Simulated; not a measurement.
# ZnPtC6N6, PBE: a self-consistent calculation at fixed positions

Program: an electronic-structure code (development build), plane waves with its own PAW datasets. The cell is disordered. It was generated, and needn't be a real material.

## Input

Lengths are in Å, energies in eV and positions fractional. Keys for the starting density, mixing and convergence are left out.

```yaml
crystal:
  lattice:
    - [7.262431, 0.083139, -0.837416]
    - [1.324535, 6.746586, -0.0478]
    - [-1.429775, -1.01277, 6.67896]
  atoms:
    - { symbol: Zn, position: [0.183704, 0.128239, 0.876982] }
    - { symbol: Pt, position: [0.793287, 0.968511, 0.072111] }
    - { symbol: C, position: [0.73894, 0.305969, 0.776881] }
    - { symbol: C, position: [0.498098, 0.635973, 0.89144] }
    - { symbol: C, position: [0.064943, 0.536605, 0.140275] }
    - { symbol: C, position: [0.848555, 0.409639, 0.332828] }
    - { symbol: C, position: [0.10358, 0.686434, 0.82069] }
    - { symbol: C, position: [0.455187, 0.407774, 0.205228] }
    - { symbol: "N", position: [0.235603, 0.221792, 0.346437] }
    - { symbol: "N", position: [0.835465, 0.873292, 0.521343] }
    - { symbol: "N", position: [0.426429, 0.828886, 0.240843] }
    - { symbol: "N", position: [0.623765, 0.623029, 0.564261] }
    - { symbol: "N", position: [0.173146, 0.874841, 0.453929] }
    - { symbol: "N", position: [0.507609, 0.019535, 0.620933] }
kpoints:
  mp_grid: { grid: [3, 3, 3], shift: [0.5, 0.5, 0.0] }
magnetization:
  spin_polarized: false
scf:
  occupations: { method: fermi_dirac }
  lower_state_search: "off"
hamiltonian:
  pseudopotentials: { kind: paw }
  xc: pbe
basis:
  ecutwfc: 420
```

## Result

- Free energy: -19575.4383 eV per cell, -1398.2456 eV per atom (its zero depends on the PAW datasets)
- Energy extrapolated to zero smearing: -19575.1392 eV per cell
- Valence electrons: 84
- k-points at the start of the run: 14
- Spin: not polarised

Electrons near each atom are the smooth valence density's integral over a sphere (radii in Å: Zn 1.40, Pt 1.40, C 1.06, N 1.02). The spheres may overlap, only waves up to 11 Å⁻¹ are summed, and the values aren't ionic charges.

| Atom | Electrons |
|---|---|
| Zn 1 | 10.54 |
| Pt 2 | 16.30 |
| C 3 | 2.79 |
| C 4 | 2.79 |
| C 5 | 2.80 |
| C 6 | 2.77 |
| C 7 | 2.79 |
| C 8 | 2.79 |
| N 9 | 4.02 |
| N 10 | 4.00 |
| N 11 | 3.99 |
| N 12 | 4.00 |
| N 13 | 4.00 |
| N 14 | 3.99 |

Long-wave Fourier components of the smooth valence density, as its integral over the cell times exp(-iG·r), in electrons:

| h k l | d, Å | Re | Im |
|---|---|---|---|
| 1 0 0 | 6.849 | 2.57 | 4.08 |
| 0 1 0 | 6.670 | 19.9 | 3.61 |
| 0 0 1 | 6.486 | 9.45 | -3.82 |
| 1 0 -1 | 5.590 | 3.24 | 3.78 |
| 1 1 0 | 5.193 | -2.90 | 0.29 |
| 0 1 -1 | 5.001 | 5.42 | -5.75 |
| 1 1 -1 | 4.909 | -6.43 | 8.72 |
| 1 -1 0 | 4.450 | 13.0 | 6.06 |
| 0 1 1 | 4.364 | 10.2 | -3.96 |
| 1 0 1 | 4.146 | 9.49 | 2.14 |
| 1 -1 -1 | 3.850 | -1.90 | 11.1 |
| 1 1 1 | 3.531 | 9.13 | 8.63 |
| 1 -1 1 | 3.511 | 13.4 | 13.5 |
| 2 0 -1 | 3.474 | -21.0 | 0.63 |

This state isn't known to be the ground state.
